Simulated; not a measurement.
# PdF6Ca, r2SCAN: a self-consistent calculation at fixed positions

Program: an electronic-structure code (development build), plane waves with its own PAW datasets. The cell is a known structure type with other elements put in, at an estimated volume. It was generated, and needn't be a real material.

## Input

Lengths are in Å, energies in eV and positions fractional. Keys for the starting density, mixing and convergence are left out.

```yaml
crystal:
  lattice:
    - [5.174244, 0.0, 0.0]
    - [-2.587122, 4.481034, 0.0]
    - [-2.587122, 1.493678, 4.864846]
  atoms:
    - { symbol: Pd, position: [0.0, 0.0, 0.0] }
    - { symbol: F, position: [0.245, 0.095, 0.79] }
    - { symbol: F, position: [0.905, 0.36, 0.79] }
    - { symbol: F, position: [0.64, 0.755, 0.79] }
    - { symbol: F, position: [0.755, 0.905, 0.21] }
    - { symbol: F, position: [0.095, 0.64, 0.21] }
    - { symbol: F, position: [0.36, 0.245, 0.21] }
    - { symbol: Ca, position: [0.5, 0.5, 0.5] }
kpoints:
  mp_grid: { grid: [4, 4, 4], shift: [0.0, 0.0, 0.0] }
magnetization:
  spin_polarized: false
scf:
  occupations: { method: gaussian, width: 0.0679 }
  lower_state_search: "off"
hamiltonian:
  pseudopotentials: { kind: paw }
  xc: r2scan
basis:
  ecutwfc: 500
```

## Result

- Free energy: -13668.5042 eV per cell, -1708.5630 eV per atom (its zero depends on the PAW datasets)
- Energy extrapolated to zero smearing: -13668.5042 eV per cell
- Valence electrons: 70
- k-points at the start of the run: 14
- Spin: not polarised

Electrons near each atom are the smooth valence density's integral over a sphere (radii in Å: Pd 1.40, F 0.96, Ca 1.40). The spheres may overlap, only waves up to 11 Å⁻¹ are summed, and the values aren't ionic charges.

| Atom | Electrons |
|---|---|
| Pd 1 | 18.51 |
| F 2 | 6.76 |
| F 3 | 6.76 |
| F 4 | 6.76 |
| F 5 | 6.76 |
| F 6 | 6.76 |
| F 7 | 6.76 |
| Ca 8 | 8.59 |

Long-wave Fourier components of the smooth valence density, as its integral over the cell times exp(-iG·r), in electrons:

| h k l | d, Å | Re | Im |
|---|---|---|---|
| 0 0 1 | 4.865 | 16.8 | 0.00 |
| 1 0 0 | 4.284 | 9.54 | 0.00 |
| 1 -1 -1 | 4.284 | 9.54 | 0.00 |
| 0 1 0 | 4.284 | 9.54 | 0.00 |
| 1 0 -1 | 3.818 | 24.3 | 0.00 |
| 1 -1 0 | 3.818 | 24.3 | 0.00 |
| 0 1 1 | 3.818 | 24.3 | 0.00 |
| 1 0 1 | 2.829 | 13.2 | 0.00 |
| 0 1 -1 | 2.829 | 13.2 | 0.00 |
| 1 -1 -2 | 2.829 | 13.2 | 0.00 |
| 2 -1 -1 | 2.587 | 0.75 | 0.00 |
| 1 1 0 | 2.587 | 0.75 | 0.00 |
| 1 -2 -1 | 2.587 | 0.75 | 0.00 |
| 0 1 2 | 2.446 | 4.39 | 0.00 |

This state isn't known to be the ground state.
